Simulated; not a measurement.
# Na4HgP2, PBE: a self-consistent calculation at fixed positions

Program: an electronic-structure code (development build), plane waves with its own PAW datasets. The cell is strained, with displaced atoms. It was generated, and needn't be a real material.

## Input

Lengths are in Å, energies in eV and positions fractional. Keys for the starting density, mixing and convergence are left out.

```yaml
crystal:
  lattice:
    - [4.987638, 0.007942, -0.016772]
    - [-2.486941, 4.314691, -0.016037]
    - [-0.032992, -2.926871, 8.385878]
  atoms:
    - { symbol: Na, position: [0.195872, 0.404716, 0.619491] }
    - { symbol: Na, position: [0.813622, 0.615152, 0.374745] }
    - { symbol: Hg, position: [0.992384, 0.998534, 0.99346] }
    - { symbol: P, position: [0.097034, 0.19198, 0.276476] }
    - { symbol: P, position: [0.890828, 0.822955, 0.731723] }
    - { symbol: Na, position: [0.409916, 0.817046, 0.205798] }
    - { symbol: Na, position: [0.600026, 0.202907, 0.800791] }
kpoints:
  mp_grid: { grid: [4, 5, 2], shift: [0.0, 0.5, 0.5] }
magnetization:
  spin_polarized: false
scf:
  occupations: { method: fermi_dirac }
  lower_state_search: "off"
hamiltonian:
  pseudopotentials: { kind: paw }
  xc: pbe
basis:
  ecutwfc: 420
```

## Result

- Free energy: -21272.7664 eV per cell, -3038.9666 eV per atom (its zero depends on the PAW datasets)
- Energy extrapolated to zero smearing: -21272.7659 eV per cell
- Valence electrons: 66
- k-points at the start of the run: 20
- Spin: not polarised

Electrons near each atom are the smooth valence density's integral over a sphere (radii in Å: Na 1.40, Hg 1.40, P 1.39). The spheres may overlap, only waves up to 11 Å⁻¹ are summed, and the values aren't ionic charges.

| Atom | Electrons |
|---|---|
| Na 1 | 8.27 |
| Na 2 | 8.28 |
| Hg 3 | 18.89 |
| P 4 | 4.51 |
| P 5 | 4.72 |
| Na 6 | 8.28 |
| Na 7 | 8.29 |

Long-wave Fourier components of the smooth valence density, as its integral over the cell times exp(-iG·r), in electrons:

| h k l | d, Å | Re | Im |
|---|---|---|---|
| 0 0 1 | 8.369 | 10.1 | 0.45 |
| 0 1 -1 | 4.264 | 11.3 | -0.27 |
| 1 0 0 | 4.254 | 13.7 | 1.16 |
| 1 -1 0 | 4.251 | 13.2 | 0.84 |
| 0 0 2 | 4.184 | -2.74 | 2.13 |
| 1 0 -1 | 4.104 | 9.19 | 0.90 |
| 1 -1 1 | 4.079 | 9.11 | 0.74 |
| 0 1 0 | 4.069 | 11.2 | 0.43 |
| 0 1 -2 | 3.577 | 7.57 | -1.63 |
| 1 -1 -1 | 3.555 | 6.39 | -0.87 |
| 1 0 1 | 3.542 | 4.93 | 1.72 |
| 1 0 -2 | 3.296 | 36.1 | -1.56 |
| 1 -1 2 | 3.272 | 36.0 | 2.25 |
| 0 1 1 | 3.256 | 36.4 | -0.77 |

This state isn't known to be the ground state.
